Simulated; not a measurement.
# Br4Ti2, r2SCAN: a self-consistent calculation at fixed positions

Program: an electronic-structure code (development build), plane waves with its own PAW datasets. The cell is a slab in vacuum. It was generated, and needn't be a real material.

## Input

Lengths are in Å, energies in eV and positions fractional. Keys for the starting density, mixing and convergence are left out.

```yaml
crystal:
  lattice:
    - [7.582299, 0.0, 0.0]
    - [-0.882984, -3.650044, 0.0]
    - [0.0, 0.0, 20.27368704]
  atoms:
    - { symbol: Br, position: [0.359963, 0.416064, 0.45155661] }
    - { symbol: Br, position: [0.558195, 0.022567, 0.58073734] }
    - { symbol: Br, position: [0.830628, 0.180184, 0.41926266] }
    - { symbol: Br, position: [0.022422, 0.735258, 0.5588197] }
    - { symbol: Ti, position: [0.106128, 0.796513, 0.43610453], spin: 1.0 }
    - { symbol: Ti, position: [0.274175, 0.404853, 0.56908776], spin: -1.0 }
kpoints:
  mp_grid: { grid: [3, 5, 1], shift: [0.5, 0.5, 0.0] }
magnetization:
  spin_polarized: true
scf:
  occupations: { method: fermi_dirac, width: 0.0821 }
hamiltonian:
  pseudopotentials: { kind: paw }
  xc: r2scan
efield:
  axis: 3
  dipole_correction: true
basis:
  ecutwfc: 500
```

## Result

- Free energy: -16186.4603 eV per cell, -2697.7434 eV per atom (its zero depends on the PAW datasets)
- Energy extrapolated to zero smearing: -16186.4572 eV per cell
- Valence electrons: 52
- k-points at the start of the run: 8
- Spin: collinear
- Total spin moment of the cell: about 0.0 μB

Electrons near each atom are the smooth valence density's integral over a sphere (radii in Å: Br 1.40, Ti 1.40). The spheres may overlap, only waves up to 11 Å⁻¹ are summed, and the values aren't ionic charges. The spin moments are the program's own, from other spheres that don't overlap.

| Atom | Electrons | Spin moment, μB |
|---|---|---|
| Br 1 | 6.21 | -0.01 |
| Br 2 | 6.08 | 0.01 |
| Br 3 | 6.08 | -0.01 |
| Br 4 | 6.20 | 0.01 |
| Ti 5 | 10.65 | 1.46 |
| Ti 6 | 10.72 | -1.41 |

Long-wave Fourier components of the smooth valence density, as its integral over the cell times exp(-iG·r), in electrons:

| h k l | d, Å | Re | Im |
|---|---|---|---|
| 0 0 1 | 20.274 | -46.6 | 0.78 |
| 0 0 2 | 10.137 | 32.2 | -1.16 |
| 1 0 0 | 7.370 | 6.11 | -15.0 |
| 1 0 1 | 6.926 | -3.39 | 9.25 |
| 1 0 -1 | 6.926 | -7.96 | 18.9 |
| 0 0 3 | 6.758 | -13.5 | 0.95 |
| 1 0 2 | 5.961 | 0.72 | -3.42 |
| 1 0 -2 | 5.961 | 8.16 | -19.5 |
| 0 0 4 | 5.068 | -4.12 | -0.19 |
| 1 0 3 | 4.981 | 1.26 | -1.40 |
| 1 0 -3 | 4.981 | -6.41 | 16.1 |
| 1 0 4 | 4.176 | -2.34 | 4.85 |
| 1 0 -4 | 4.176 | 3.10 | -9.31 |
| 0 0 5 | 4.055 | 16.7 | -0.85 |

This state isn't known to be the ground state.
